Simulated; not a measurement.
# Tl2IO4Lu, r2SCAN with spin-orbit coupling: a self-consistent calculation at fixed positions

Program: an electronic-structure code (development build), plane waves with its own PAW datasets. The cell is a known structure type with other elements put in, then strained and with its atoms displaced. It was generated, and needn't be a real material.

## Input

Lengths are in Å, energies in eV and positions fractional. Keys for the starting density, mixing and convergence are left out.

```yaml
crystal:
  lattice:
    - [3.583232, -0.027709, -0.010799]
    - [-0.027709, 3.937869, -0.072858]
    - [-0.026622, -0.179619, 9.653344]
  atoms:
    - { symbol: Tl, position: [0.501806, 0.500259, 0.740975] }
    - { symbol: Tl, position: [0.493914, 0.50675, 0.259794] }
    - { symbol: I, position: [0.015534, 0.977766, 0.491948] }
    - { symbol: O, position: [0.481102, 0.021782, 0.858891] }
    - { symbol: O, position: [0.006902, 0.490897, 0.862417] }
    - { symbol: O, position: [0.481404, 0.002484, 0.14569] }
    - { symbol: O, position: [0.005614, 0.494059, 0.131459] }
    - { symbol: Lu, position: [0.995553, 0.012942, 0.999556] }
kpoints:
  mp_grid: { grid: [5, 5, 2], shift: [0.0, 0.0, 0.0] }
magnetization:
  noncollinear: true
  spin_orbit: true
scf:
  occupations: { method: fermi_dirac, width: 0.1407 }
hamiltonian:
  pseudopotentials: { kind: paw_fr }
  xc: r2scan
total_charge: 1
basis:
  ecutwfc: 500
```

## Result

- Free energy: -47370.2241 eV per cell, -5921.2780 eV per atom (its zero depends on the PAW datasets)
- Energy extrapolated to zero smearing: -47370.0858 eV per cell
- Valence electrons: 91
- k-points at the start of the run: 26
- Spin: spinor wavefunctions, with every site's spin moment under 0.01 μB

Electrons near each atom are the smooth valence density's integral over a sphere (radii in Å: Tl 1.40, I 1.40, O 0.95, Lu 1.40). The spheres may overlap, only waves up to 11 Å⁻¹ are summed, and the values aren't ionic charges.

| Atom | Electrons |
|---|---|
| Tl 1 | 11.20 |
| Tl 2 | 11.19 |
| I 3 | 14.92 |
| O 4 | 5.64 |
| O 5 | 5.63 |
| O 6 | 5.62 |
| O 7 | 5.64 |
| Lu 8 | 22.93 |

Long-wave Fourier components of the smooth valence density, as its integral over the cell times exp(-iG·r), in electrons:

| h k l | d, Å | Re | Im |
|---|---|---|---|
| 0 0 1 | 9.648 | 21.5 | -0.70 |
| 0 0 2 | 4.824 | 11.2 | 1.60 |
| 0 1 0 | 3.936 | 14.4 | -0.76 |
| 0 1 -1 | 3.692 | 7.00 | -3.24 |
| 0 1 1 | 3.598 | 8.90 | -4.73 |
| 1 0 0 | 3.583 | 14.3 | -2.37 |
| 1 0 -1 | 3.366 | 9.05 | 0.97 |
| 1 0 1 | 3.352 | 8.25 | 0.34 |
| 0 0 3 | 3.216 | -6.33 | -1.57 |
| 0 1 -2 | 3.107 | 40.3 | -1.25 |
| 0 1 2 | 2.995 | 40.1 | 1.00 |
| 1 0 -2 | 2.885 | 40.3 | -0.92 |
| 1 0 2 | 2.868 | 40.5 | 0.86 |
| 1 -1 0 | 2.669 | 20.4 | -0.83 |

This state isn't known to be the ground state.
